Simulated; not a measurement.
# Sb2Te2I2, PBE: a self-consistent calculation at fixed positions

Program: an electronic-structure code (development build), plane waves with its own PAW datasets. The cell matches entry 1008205 of the Crystallography Open Database, at 1.038 times its volume per atom.

## Input

Lengths are in Å, energies in eV and positions fractional. Keys for the starting density, mixing and convergence are left out.

```yaml
crystal:
  lattice:
    - [7.66577, 0.0, 0.0]
    - [0.414296, 6.040566, 3.981178]
    - [-1.193065, -1.02857, 3.981178]
  atoms:
    - { symbol: Sb, position: [0.75337, 0.51507, 0.61913] }
    - { symbol: Sb, position: [0.24663, 0.48493, 0.38087] }
    - { symbol: Te, position: [0.09445, 0.25352, 0.92048] }
    - { symbol: Te, position: [0.90555, 0.74648, 0.07952] }
    - { symbol: I, position: [0.63647, 0.20036, 0.21804] }
    - { symbol: I, position: [0.36353, 0.79964, 0.78196] }
kpoints:
  mp_grid: { grid: [3, 3, 5], shift: [0.5, 0.0, 0.0] }
magnetization:
  spin_polarized: false
scf:
  occupations: { method: fermi_dirac }
  lower_state_search: "off"
hamiltonian:
  pseudopotentials: { kind: paw }
  xc: pbe
basis:
  ecutwfc: 420
```

## Result

- Free energy: -41956.0636 eV per cell, -6992.6773 eV per atom (its zero depends on the PAW datasets)
- Energy extrapolated to zero smearing: -41956.0625 eV per cell
- Valence electrons: 96
- k-points at the start of the run: 23
- Spin: not polarised

Electrons near each atom are the smooth valence density's integral over a sphere (radii in Å: Sb 1.40, Te 1.40, I 1.40). The spheres may overlap, only waves up to 11 Å⁻¹ are summed, and the values aren't ionic charges.

| Atom | Electrons |
|---|---|
| Sb 1 | 12.89 |
| Sb 2 | 12.89 |
| Te 3 | 14.04 |
| Te 4 | 14.04 |
| I 5 | 15.04 |
| I 6 | 15.04 |

Long-wave Fourier components of the smooth valence density, as the integral over the cell of the density times exp(-iG·r), in electrons:

| h k l | d, Å | Re | Im |
|---|---|---|---|
| 1 0 0 | 7.277 | 4.22 | 0.00 |
| 0 1 0 | 6.844 | -17.5 | 0.00 |
| 1 1 0 | 5.412 | -3.30 | 0.00 |
| 1 -1 0 | 4.646 | -9.54 | 0.00 |
| 1 0 -1 | 3.982 | 3.12 | 0.00 |
| 0 1 1 | 3.981 | 3.13 | 0.00 |
| 0 0 1 | 3.890 | 9.33 | 0.00 |
| 1 -1 -1 | 3.887 | 9.32 | 0.00 |
| 2 0 0 | 3.638 | -15.4 | 0.00 |
| 2 1 0 | 3.436 | -22.5 | 0.00 |
| 0 2 0 | 3.422 | -19.9 | 0.00 |
| 1 2 0 | 3.295 | 9.09 | 0.00 |
| 1 1 1 | 3.198 | 31.8 | 0.00 |
| 2 0 -1 | 3.197 | 31.8 | 0.00 |

This state isn't known to be the ground state.
